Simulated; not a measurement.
# Ir2CB2Ce, r2SCAN with spin-orbit coupling: a self-consistent calculation at fixed positions

Program: an electronic-structure code (development build), plane waves with its own PAW datasets. The cell is strained, with displaced atoms. It was generated, and needn't be a real material.

## Input

Lengths are in Å, energies in eV and positions fractional. Keys for the starting density, mixing and convergence are left out.

```yaml
crystal:
  lattice:
    - [-0.034666, 3.897201, -0.017412]
    - [3.9363, -0.034666, 0.002314]
    - [1.947704, 1.954694, -5.307841]
  atoms:
    - { symbol: Ir, position: [0.75937, 0.254778, 0.50182] }
    - { symbol: Ir, position: [0.243179, 0.804077, 0.455079] }
    - { symbol: C, position: [0.983422, 0.019706, 0.015294] }
    - { symbol: B, position: [0.15039, 0.149575, 0.716235] }
    - { symbol: B, position: [0.859535, 0.880251, 0.26959] }
    - { symbol: Ce, position: [0.503272, 0.526904, 0.98792] }
kpoints:
  mp_grid: { grid: [5, 5, 4], shift: [0.0, 0.5, 0.5] }
magnetization:
  noncollinear: true
  spin_orbit: true
scf:
  occupations: { method: fermi_dirac }
hamiltonian:
  pseudopotentials: { kind: paw_fr }
  xc: r2scan
basis:
  ecutwfc: 500
```

## Result

- Free energy: -30990.5593 eV per cell, -5165.0932 eV per atom (its zero depends on the PAW datasets)
- Energy extrapolated to zero smearing: -30990.4825 eV per cell
- Valence electrons: 56
- k-points at the start of the run: 50
- Spin: spinor wavefunctions, with every site's spin moment under 0.01 μB

Electrons near each atom are the smooth valence density's integral over a sphere (radii in Å: Ir 1.40, C 1.06, B 1.15, Ce 1.40). The spheres may overlap, only waves up to 11 Å⁻¹ are summed, and the values aren't ionic charges.

| Atom | Electrons |
|---|---|
| Ir 1 | 16.19 |
| Ir 2 | 16.22 |
| C 3 | 4.28 |
| B 4 | 3.09 |
| B 5 | 3.78 |
| Ce 6 | 9.25 |

Long-wave Fourier components of the smooth valence density, as its integral over the cell times exp(-iG·r), in electrons:

| h k l | d, Å | Re | Im |
|---|---|---|---|
| 0 0 1 | 5.300 | -16.8 | -3.53 |
| 0 1 0 | 3.691 | 2.83 | -0.20 |
| 0 1 1 | 3.688 | -1.19 | -0.20 |
| 1 0 1 | 3.668 | -5.40 | -0.90 |
| 1 0 0 | 3.647 | 0.17 | 0.37 |
| 1 -1 0 | 2.794 | -9.25 | -1.96 |
| 1 1 1 | 2.745 | -9.74 | 0.15 |
| 0 0 2 | 2.650 | 19.4 | 4.33 |
| 0 1 -1 | 2.631 | -7.93 | 2.70 |
| 1 0 2 | 2.629 | 2.53 | 0.72 |
| 0 1 2 | 2.628 | -5.72 | -0.83 |
| 1 0 -1 | 2.606 | -1.55 | 0.72 |
| 1 -1 1 | 2.479 | 19.0 | 5.44 |
| 1 -1 -1 | 2.464 | 20.2 | 1.59 |

A later search on this cell and these settings reached a lower state, so the state above isn't the ground state. An open f shell has many self-consistent states, and a run often ends in a higher one.
